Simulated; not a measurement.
# ScPb, r2SCAN: a self-consistent calculation at fixed positions

Program: an electronic-structure code (development build), plane waves with its own PAW datasets. The cell is a known structure type with other elements put in, at an estimated volume, with no exact symmetry. It was generated, and needn't be a real material.

## Input

Lengths are in Å, energies in eV and positions fractional. Keys for the starting density, mixing and convergence are left out.

```yaml
crystal:
  lattice:
    - [3.65103122, -0.00585205, -0.02639399]
    - [-0.00585205, 3.68079436, 0.07425371]
    - [-0.02639399, 0.07425371, 3.61611851]
  atoms:
    - { symbol: Sc, position: [0.505015, 0.507513, 0.538722] }
    - { symbol: Pb, position: [0.003414, 0.03839, 0.952061] }
kpoints:
  mp_grid: { grid: [5, 5, 5], shift: [0.5, 0.5, 0.5] }
magnetization:
  spin_polarized: false
scf:
  occupations: { method: fermi_dirac }
  lower_state_search: "off"
hamiltonian:
  pseudopotentials: { kind: paw }
  xc: r2scan
basis:
  ecutwfc: 500
```

## Result

- Free energy: -14061.9747 eV per cell, -7030.9873 eV per atom (its zero depends on the PAW datasets)
- Energy extrapolated to zero smearing: -14061.9328 eV per cell
- Valence electrons: 25
- k-points at the start of the run: 63
- Spin: not polarised

Electrons near each atom are the smooth valence density's integral over a sphere (radii in Å: Sc 1.40, Pb 1.40). The spheres may overlap, only waves up to 11 Å⁻¹ are summed, and the values aren't ionic charges.

| Atom | Electrons |
|---|---|
| Sc 1 | 9.46 |
| Pb 2 | 12.23 |

Long-wave Fourier components of the smooth valence density, as its integral over the cell times exp(-iG·r), in electrons:

| h k l | d, Å | Re | Im |
|---|---|---|---|
| 0 1 0 | 3.679 | 1.49 | -1.84 |
| 1 0 0 | 3.651 | 1.74 | 0.04 |
| 0 0 1 | 3.614 | 1.53 | 4.44 |
| 0 1 1 | 2.632 | 11.8 | -1.22 |
| 1 -1 0 | 2.595 | 11.6 | 1.46 |
| 1 1 0 | 2.588 | 11.5 | -2.06 |
| 1 0 -1 | 2.587 | 11.3 | -0.83 |
| 1 0 1 | 2.550 | 11.1 | 0.23 |
| 0 1 -1 | 2.527 | 10.4 | -2.09 |
| 1 -1 -1 | 2.148 | 0.41 | -1.53 |
| 1 1 1 | 2.122 | 0.45 | 1.58 |
| 1 1 -1 | 2.086 | -0.50 | -3.11 |
| 1 -1 1 | 2.070 | -0.36 | 3.17 |
| 0 2 0 | 1.839 | 6.82 | -2.01 |

This state isn't known to be the ground state.
